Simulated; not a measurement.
# ScCs3F6, ωPBEh: a self-consistent calculation at fixed positions

Program: an electronic-structure code (development build), plane waves with its own PAW datasets. The cell is a known structure type with other elements put in, at an estimated volume. It was generated, and needn't be a real material.

## Input

Lengths are in Å, energies in eV and positions fractional. Keys for the starting density, mixing and convergence are left out.

```yaml
crystal:
  lattice:
    - [0.0, 6.797669, 0.0]
    - [6.797669, 0.0, 0.0]
    - [3.398835, 3.398835, -4.824471]
  atoms:
    - { symbol: Sc, position: [0.0, 0.0, 0.0] }
    - { symbol: Cs, position: [0.5, 0.5, 0.0] }
    - { symbol: F, position: [0.0, 0.29, 0.0] }
    - { symbol: F, position: [0.29, 0.0, 0.0] }
    - { symbol: F, position: [0.0, 0.71, 0.0] }
    - { symbol: F, position: [0.71, 0.0, 0.0] }
    - { symbol: F, position: [0.21, 0.21, 0.58] }
    - { symbol: F, position: [0.79, 0.79, 0.42] }
    - { symbol: Cs, position: [0.75, 0.25, 0.5] }
    - { symbol: Cs, position: [0.25, 0.75, 0.5] }
kpoints:
  mp_grid: { grid: [2, 2, 2], shift: [0, 0, 0] }
magnetization:
  spin_polarized: false
scf:
  occupations: { method: fermi_dirac, width: 0.0205 }
hamiltonian:
  pseudopotentials: { kind: paw }
  xc: wpbeh
basis:
  ecutwfc: 420
```

## Result

The hybrid ran on the mesh above. Its free energy and density were then corrected to a 3×3×4 mesh, by adding the change that a PBE run showed between the two meshes.

- Free energy: -24018.9168 eV per cell, -2401.8917 eV per atom (its zero depends on the PAW datasets)
- Valence electrons: 80
- k-points at the start of the run: 4
- Spin: not polarised

Electrons near each atom are the smooth valence density's integral over a sphere (radii in Å: Sc 1.40, Cs 1.40, F 0.96). The spheres may overlap, only waves up to 11 Å⁻¹ are summed, and the values aren't ionic charges.

| Atom | Electrons |
|---|---|
| Sc 1 | 10.35 |
| Cs 2 | 6.68 |
| F 3 | 6.77 |
| F 4 | 6.77 |
| F 5 | 6.77 |
| F 6 | 6.77 |
| F 7 | 6.75 |
| F 8 | 6.75 |
| Cs 9 | 6.71 |
| Cs 10 | 6.71 |

Long-wave Fourier components of the smooth valence density, as the integral over the cell of the density times exp(-iG·r), in electrons:

| h k l | d, Å | Re | Im |
|---|---|---|---|
| 0 1 0 | 5.557 | 16.0 | 0.00 |
| 0 1 1 | 5.557 | 16.0 | 0.00 |
| 1 0 0 | 5.557 | 16.0 | 0.00 |
| 1 0 1 | 5.557 | 16.0 | 0.00 |
| 0 0 1 | 4.824 | 17.4 | 0.00 |
| 1 1 1 | 4.807 | 9.13 | 0.00 |
| 1 -1 0 | 4.807 | 9.13 | 0.00 |
| 1 1 0 | 3.405 | 1.80 | 0.00 |
| 1 1 2 | 3.405 | 1.80 | 0.00 |
| 1 -1 1 | 3.405 | 1.80 | 0.00 |
| 1 -1 -1 | 3.405 | 1.80 | 0.00 |
| 0 2 1 | 3.399 | 31.5 | 0.00 |
| 2 0 1 | 3.399 | 31.5 | 0.00 |
| 0 1 2 | 2.907 | 3.99 | 0.00 |

This state isn't known to be the ground state.
